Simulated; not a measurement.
# CsClO3, PBE: a self-consistent calculation at fixed positions

Program: an electronic-structure code (development build), plane waves with its own PAW datasets. The cell is strained, with displaced atoms. It was generated, and needn't be a real material.

## Input

Lengths are in Å, energies in eV and positions fractional. Keys for the starting density, mixing and convergence are left out.

```yaml
crystal:
  lattice:
    - [3.15221, 1.810843, 2.682835]
    - [-3.264114, 1.872921, 2.771634]
    - [-0.002191, -3.72208, 2.75306]
  atoms:
    - { symbol: Cs, position: [0.00409, 0.997824, 0.982514] }
    - { symbol: Cl, position: [0.45305, 0.488725, 0.492208] }
    - { symbol: O, position: [0.533017, 0.148737, 0.510213] }
    - { symbol: O, position: [0.539381, 0.532906, 0.164436] }
    - { symbol: O, position: [0.142954, 0.504344, 0.517104] }
kpoints:
  mp_grid: { grid: [4, 4, 4], shift: [0.5, 0.5, 0.0] }
magnetization:
  spin_polarized: false
scf:
  occupations: { method: fermi_dirac }
  lower_state_search: "off"
hamiltonian:
  pseudopotentials: { kind: paw }
  xc: pbe
basis:
  ecutwfc: 420
```

## Result

- Free energy: -8448.1244 eV per cell, -1689.6249 eV per atom (its zero depends on the PAW datasets)
- Energy extrapolated to zero smearing: -8448.1244 eV per cell
- Valence electrons: 34
- k-points at the start of the run: 32
- Spin: not polarised

Electrons near each atom are the smooth valence density's integral over a sphere (radii in Å: Cs 1.40, Cl 1.28, O 0.95). The spheres may overlap, only waves up to 11 Å⁻¹ are summed, and the values aren't ionic charges.

| Atom | Electrons |
|---|---|
| Cs 1 | 6.70 |
| Cl 2 | 8.67 |
| O 3 | 5.70 |
| O 4 | 5.76 |
| O 5 | 6.02 |

Long-wave Fourier components of the smooth valence density, as the integral over the cell of the density times exp(-iG·r), in electrons:

| h k l | d, Å | Re | Im |
|---|---|---|---|
| 0 1 0 | 4.670 | -6.69 | -3.35 |
| 0 0 1 | 4.625 | -7.28 | -3.32 |
| 1 0 0 | 4.515 | -6.34 | -3.19 |
| 0 1 1 | 3.337 | 7.73 | 8.69 |
| 1 1 0 | 3.287 | 6.30 | 7.09 |
| 1 0 1 | 3.280 | 7.53 | 8.57 |
| 0 1 -1 | 3.238 | 5.33 | 0.27 |
| 1 -1 0 | 3.207 | 4.87 | 0.88 |
| 1 0 -1 | 3.184 | 4.63 | -0.28 |
| 1 1 1 | 2.735 | 3.85 | -12.3 |
| 1 -1 1 | 2.636 | 7.09 | -4.92 |
| 1 -1 -1 | 2.635 | 7.63 | 2.64 |
| 1 1 -1 | 2.627 | 7.78 | -5.32 |
| 0 2 0 | 2.335 | 9.23 | -5.01 |

This state isn't known to be the ground state.
